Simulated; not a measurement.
# ReO6Sr2, PBE: a self-consistent calculation at fixed positions

Program: an electronic-structure code (development build), plane waves with its own PAW datasets. The cell is a crystal's, with a point defect. It was generated, and needn't be a real material.

## Input

Lengths are in Å, energies in eV and positions fractional. Keys for the starting density, mixing and convergence are left out.

```yaml
crystal:
  lattice:
    - [0.017883, 5.661791, 0.010886]
    - [5.509858, 0.017883, -0.026301]
    - [2.782574, 2.832095, -3.998287]
  atoms:
    - { symbol: Re, position: [0.004977, 0.023495, 0.00377] }
    - { symbol: O, position: [0.206813, 0.303318, 0.997567] }
    - { symbol: O, position: [0.230388, 0.7249, 0.026184] }
    - { symbol: O, position: [0.737794, 0.736836, 0.055036] }
    - { symbol: O, position: [0.762679, 0.204373, 0.026032] }
    - { symbol: O, position: [0.225392, 0.249803, 0.522389] }
    - { symbol: O, position: [0.754983, 0.735726, 0.494261] }
    - { symbol: Sr, position: [0.741166, 0.273735, 0.493063] }
    - { symbol: Sr, position: [0.206627, 0.760128, 0.546935] }
kpoints:
  mp_grid: { grid: [4, 4, 5], shift: [0.0, 0.5, 0.5] }
magnetization:
  spin_polarized: false
scf:
  occupations: { method: fermi_dirac }
  lower_state_search: "off"
hamiltonian:
  pseudopotentials: { kind: paw }
  xc: pbe
basis:
  ecutwfc: 420
```

## Result

- Free energy: -21363.1150 eV per cell, -2373.6794 eV per atom (its zero depends on the PAW datasets)
- Energy extrapolated to zero smearing: -21363.0176 eV per cell
- Valence electrons: 71
- k-points at the start of the run: 40
- Spin: not polarised

Electrons near each atom are the smooth valence density's integral over a sphere (radii in Å: Re 1.40, O 0.95, Sr 1.40). The spheres may overlap, only waves up to 11 Å⁻¹ are summed, and the values aren't ionic charges.

| Atom | Electrons |
|---|---|
| Re 1 | 15.00 |
| O 2 | 5.65 |
| O 3 | 5.53 |
| O 4 | 5.59 |
| O 5 | 5.87 |
| O 6 | 5.62 |
| O 7 | 5.60 |
| Sr 8 | 8.03 |
| Sr 9 | 8.02 |

Long-wave Fourier components of the smooth valence density, as its integral over the cell times exp(-iG·r), in electrons:

| h k l | d, Å | Re | Im |
|---|---|---|---|
| 1 0 0 | 4.626 | 15.5 | 0.14 |
| 1 0 1 | 4.609 | 15.7 | -0.73 |
| 0 1 1 | 4.554 | 10.8 | -1.26 |
| 0 1 0 | 4.514 | 8.05 | -1.04 |
| 0 0 1 | 3.990 | 8.06 | -1.54 |
| 1 1 1 | 3.961 | 8.05 | 1.39 |
| 1 -1 0 | 3.936 | 8.02 | 2.96 |
| 2 0 1 | 2.831 | 8.33 | 1.25 |
| 1 1 2 | 2.817 | 7.59 | -1.72 |
| 1 -1 -1 | 2.816 | 5.95 | 7.84 |
| 1 1 0 | 2.806 | 7.04 | -0.12 |
| 1 -1 1 | 2.789 | 6.84 | 6.24 |
| 0 2 1 | 2.755 | 7.49 | -3.70 |
| 1 0 -1 | 2.411 | 3.10 | -0.74 |

This state isn't known to be the ground state.
